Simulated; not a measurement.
# SnMnCo2, LDA with spin-orbit coupling: a self-consistent calculation at fixed positions

Program: an electronic-structure code (development build), plane waves with its own PAW datasets. The cell matches entry 1525316 of the Crystallography Open Database, at 1.047 times its volume per atom.

## Input

Lengths are in Å, energies in eV and positions fractional. Keys for the starting density, mixing and convergence are left out.

```yaml
crystal:
  lattice:
    - [0.0, 3.051206, 3.051206]
    - [3.051206, 0.0, 3.051206]
    - [3.051206, 3.051206, 0.0]
  atoms:
    - { symbol: Sn, position: [0.5, 0.5, 0.5] }
    - { symbol: Mn, position: [0.0, 0.0, 0.0] }
    - { symbol: Co, position: [0.25, 0.25, 0.25] }
    - { symbol: Co, position: [0.75, 0.75, 0.75] }
kpoints:
  mp_grid: { grid: [5, 5, 5], shift: [0.0, 0.0, 0.0] }
magnetization:
  noncollinear: true
  spin_orbit: true
scf:
  occupations: { method: fermi_dirac }
hamiltonian:
  pseudopotentials: { kind: paw_fr }
  xc: lda
basis:
  ecutwfc: 420
```

## Result

- Free energy: -19847.3873 eV per cell, -4961.8468 eV per atom (its zero depends on the PAW datasets)
- Energy extrapolated to zero smearing: -19847.1668 eV per cell
- Valence electrons: 63
- k-points at the start of the run: 10
- Spin: spinor wavefunctions, with every site's spin moment under 0.01 μB

Electrons near each atom are the smooth valence density's integral over a sphere (radii in Å: Sn 1.40, Mn 1.40, Co 1.39). The spheres may overlap, only waves up to 11 Å⁻¹ are summed, and the values aren't ionic charges.

| Atom | Electrons |
|---|---|
| Sn 1 | 12.57 |
| Mn 2 | 14.49 |
| Co 3 | 16.67 |
| Co 4 | 16.67 |

Long-wave Fourier components of the smooth valence density, as its integral over the cell times exp(-iG·r), in electrons:

| h k l | d, Å | Re | Im |
|---|---|---|---|
| 0 1 0 | 3.523 | 2.13 | 0.00 |
| 1 0 0 | 3.523 | 2.13 | 0.00 |
| 1 1 1 | 3.523 | 2.13 | 0.00 |
| 0 0 1 | 3.523 | 2.13 | 0.00 |
| 0 1 1 | 3.051 | -6.69 | 0.00 |
| 1 0 1 | 3.051 | -6.69 | 0.00 |
| 1 1 0 | 3.051 | -6.69 | 0.00 |
| 1 1 2 | 2.158 | 34.1 | 0.00 |
| 1 2 1 | 2.158 | 34.1 | 0.00 |
| 1 -1 0 | 2.158 | 34.1 | 0.00 |
| 2 1 1 | 2.158 | 34.1 | 0.00 |
| 0 1 -1 | 2.158 | 34.1 | 0.00 |
| 1 0 -1 | 2.158 | 34.1 | 0.00 |
| 1 2 0 | 1.840 | 2.18 | 0.00 |

A later search on this cell and these settings reached a lower state, so the state above isn't the ground state.
